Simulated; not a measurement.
# Ag5Ba2LaS6, a composed functional: a self-consistent calculation at fixed positions

Program: an electronic-structure code (development build), plane waves with its own PAW datasets. The cell is disordered. It was generated, and needn't be a real material.

## Input

Lengths are in Å, energies in eV and positions fractional. Keys for the starting density, mixing and convergence are left out.

```yaml
crystal:
  lattice:
    - [5.42112, -0.323903, 1.639351]
    - [-0.568146, 8.369323, -0.486756]
    - [-4.417576, 0.511787, 6.594469]
  atoms:
    - { symbol: Ag, position: [0.02699, 0.911463, 0.176555] }
    - { symbol: Ag, position: [0.182252, 0.785661, 0.801095] }
    - { symbol: Ag, position: [0.852248, 0.723522, 0.446215] }
    - { symbol: Ba, position: [0.159521, 0.301958, 0.232712] }
    - { symbol: Ba, position: [0.731292, 0.5844, 0.952585] }
    - { symbol: La, position: [0.467958, 0.150003, 0.917875] }
    - { symbol: S, position: [0.487598, 0.414918, 0.599477] }
    - { symbol: S, position: [0.853136, 0.405349, 0.467458] }
    - { symbol: S, position: [0.105664, 0.44945, 0.791343] }
    - { symbol: S, position: [0.114128, 0.020446, 0.525505] }
    - { symbol: Ag, position: [0.604228, 0.130348, 0.5416] }
    - { symbol: Ag, position: [0.367852, 0.686418, 0.180381] }
    - { symbol: S, position: [0.635266, 0.97157, 0.270338] }
    - { symbol: S, position: [0.545933, 0.824769, 0.646247] }
kpoints:
  mp_grid: { grid: [4, 2, 3], shift: [0.5, 0.0, 0.5] }
magnetization:
  spin_polarized: false
scf:
  occupations: { method: cold, width: 0.0634 }
  lower_state_search: "off"
hamiltonian:
  pseudopotentials: { kind: paw }
  xc:
    exchange: { pbe: { weight: 1.0, kappa: 0.81, mu: 0.1641 } }
    correlation: pbe
basis:
  ecutwfc: 420
```

## Result

- Free energy: -61063.5389 eV per cell, -4361.6813 eV per atom (its zero depends on the PAW datasets)
- Energy extrapolated to zero smearing: -61063.5408 eV per cell
- Valence electrons: 162
- k-points at the start of the run: 12
- Spin: not polarised

Electrons near each atom are the smooth valence density's integral over a sphere (radii in Å: Ag 1.40, Ba 1.40, La 1.40, S 1.32). The spheres may overlap, only waves up to 11 Å⁻¹ are summed, and the values aren't ionic charges.

| Atom | Electrons |
|---|---|
| Ag 1 | 17.94 |
| Ag 2 | 17.92 |
| Ag 3 | 17.93 |
| Ba 4 | 7.38 |
| Ba 5 | 7.39 |
| La 6 | 8.08 |
| S 7 | 5.12 |
| S 8 | 5.10 |
| S 9 | 5.09 |
| S 10 | 5.12 |
| Ag 11 | 17.98 |
| Ag 12 | 17.95 |
| S 13 | 5.18 |
| S 14 | 5.10 |

Long-wave Fourier components of the smooth valence density, as the integral over the cell of the density times exp(-iG·r), in electrons:

| h k l | d, Å | Re | Im |
|---|---|---|---|
| 0 1 0 | 8.321 | 15.9 | 34.4 |
| 0 0 1 | 7.600 | -13.7 | -10.5 |
| 0 1 1 | 5.650 | 4.04 | 6.38 |
| 0 1 -1 | 5.574 | -16.6 | 16.2 |
| 1 0 0 | 5.376 | 1.97 | -5.14 |
| 1 0 -1 | 5.151 | 0.64 | -19.2 |
| 1 -1 0 | 4.805 | -9.40 | -20.3 |
| 1 -1 -1 | 4.664 | -14.6 | 30.6 |
| 1 1 0 | 4.273 | 12.4 | 20.0 |
| 0 2 0 | 4.161 | -24.6 | -4.98 |
| 1 1 -1 | 4.142 | 24.7 | -8.87 |
| 1 0 1 | 3.888 | 5.73 | -37.7 |
| 0 0 2 | 3.800 | -3.48 | -9.59 |
| 0 2 1 | 3.671 | 5.26 | 5.63 |

This state isn't known to be the ground state.
